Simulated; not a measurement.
# H4I6S2K2, LDA: a self-consistent calculation at fixed positions

Program: an electronic-structure code (development build), plane waves with its own PAW datasets. The cell is a slab in vacuum. It was generated, and needn't be a real material.

## Input

Lengths are in Å, energies in eV and positions fractional. Keys for the starting density, mixing and convergence are left out.

```yaml
crystal:
  lattice:
    - [4.789159, 0.0, 0.0]
    - [0.321741, 10.724641, 0.0]
    - [0.0, 0.0, 24.66509029]
  atoms:
    - { symbol: H, position: [0.496679, 0.783256, 0.65839451] }
    - { symbol: H, position: [0.93625, 0.205209, 0.47190492] }
    - { symbol: H, position: [0.480345, 0.641449, 0.64151692] }
    - { symbol: H, position: [0.941498, 0.342433, 0.45667767] }
    - { symbol: I, position: [0.407663, 0.026153, 0.51965588] }
    - { symbol: I, position: [0.888057, 0.965188, 0.33483043] }
    - { symbol: S, position: [0.476771, 0.729985, 0.62488043] }
    - { symbol: S, position: [0.930601, 0.262213, 0.44492237] }
    - { symbol: I, position: [0.036408, 0.443771, 0.66516957] }
    - { symbol: I, position: [0.477452, 0.537307, 0.4918226] }
    - { symbol: K, position: [0.974804, 0.75724, 0.56440329] }
    - { symbol: K, position: [0.413278, 0.237604, 0.38321052] }
    - { symbol: I, position: [0.249746, 0.239063, 0.598609] }
    - { symbol: I, position: [0.698672, 0.744382, 0.41187344] }
kpoints:
  mp_grid: { grid: [4, 2, 1], shift: [0.0, 0.0, 0.0] }
magnetization:
  spin_polarized: false
scf:
  occupations: { method: fermi_dirac }
hamiltonian:
  pseudopotentials: { kind: paw }
  xc: lda
basis:
  ecutwfc: 420
```

## Result

- Free energy: -48916.0081 eV per cell, -3494.0006 eV per atom (its zero depends on the PAW datasets)
- Energy extrapolated to zero smearing: -48915.9978 eV per cell
- Valence electrons: 136
- k-points at the start of the run: 6
- Spin: not polarised

Electrons near each atom are the smooth valence density's integral over a sphere (radii in Å: H 0.66, I 1.40, S 1.32, K 1.40). The spheres may overlap, only waves up to 11 Å⁻¹ are summed, and the values aren't ionic charges.

| Atom | Electrons |
|---|---|
| H 1 | 1.18 |
| H 2 | 1.33 |
| H 3 | 1.13 |
| H 4 | 1.33 |
| I 5 | 15.04 |
| I 6 | 15.00 |
| S 7 | 6.31 |
| S 8 | 6.48 |
| I 9 | 15.03 |
| I 10 | 15.01 |
| K 11 | 7.85 |
| K 12 | 7.85 |
| I 13 | 14.95 |
| I 14 | 14.91 |

Long-wave Fourier components of the smooth valence density, as its integral over the cell times exp(-iG·r), in electrons:

| h k l | d, Å | Re | Im |
|---|---|---|---|
| 0 0 1 | 24.665 | -106 | 3.06 |
| 0 0 2 | 12.332 | 41.4 | -3.94 |
| 0 1 0 | 10.725 | 0.72 | -0.95 |
| 0 1 1 | 9.835 | 9.81 | -24.1 |
| 0 1 -1 | 9.835 | -10.5 | 23.7 |
| 0 0 3 | 8.222 | 10.2 | 2.34 |
| 0 1 2 | 8.093 | -13.5 | 23.1 |
| 0 1 -2 | 8.093 | 12.5 | -17.9 |
| 0 1 3 | 6.525 | 9.51 | 3.78 |
| 0 1 -3 | 6.525 | -7.02 | -12.4 |
| 0 0 4 | 6.166 | -20.7 | -0.04 |
| 0 2 0 | 5.362 | -3.43 | 0.06 |
| 0 1 4 | 5.346 | -3.02 | -30.5 |
| 0 1 -4 | 5.346 | -0.27 | 38.2 |

This state isn't known to be the ground state.
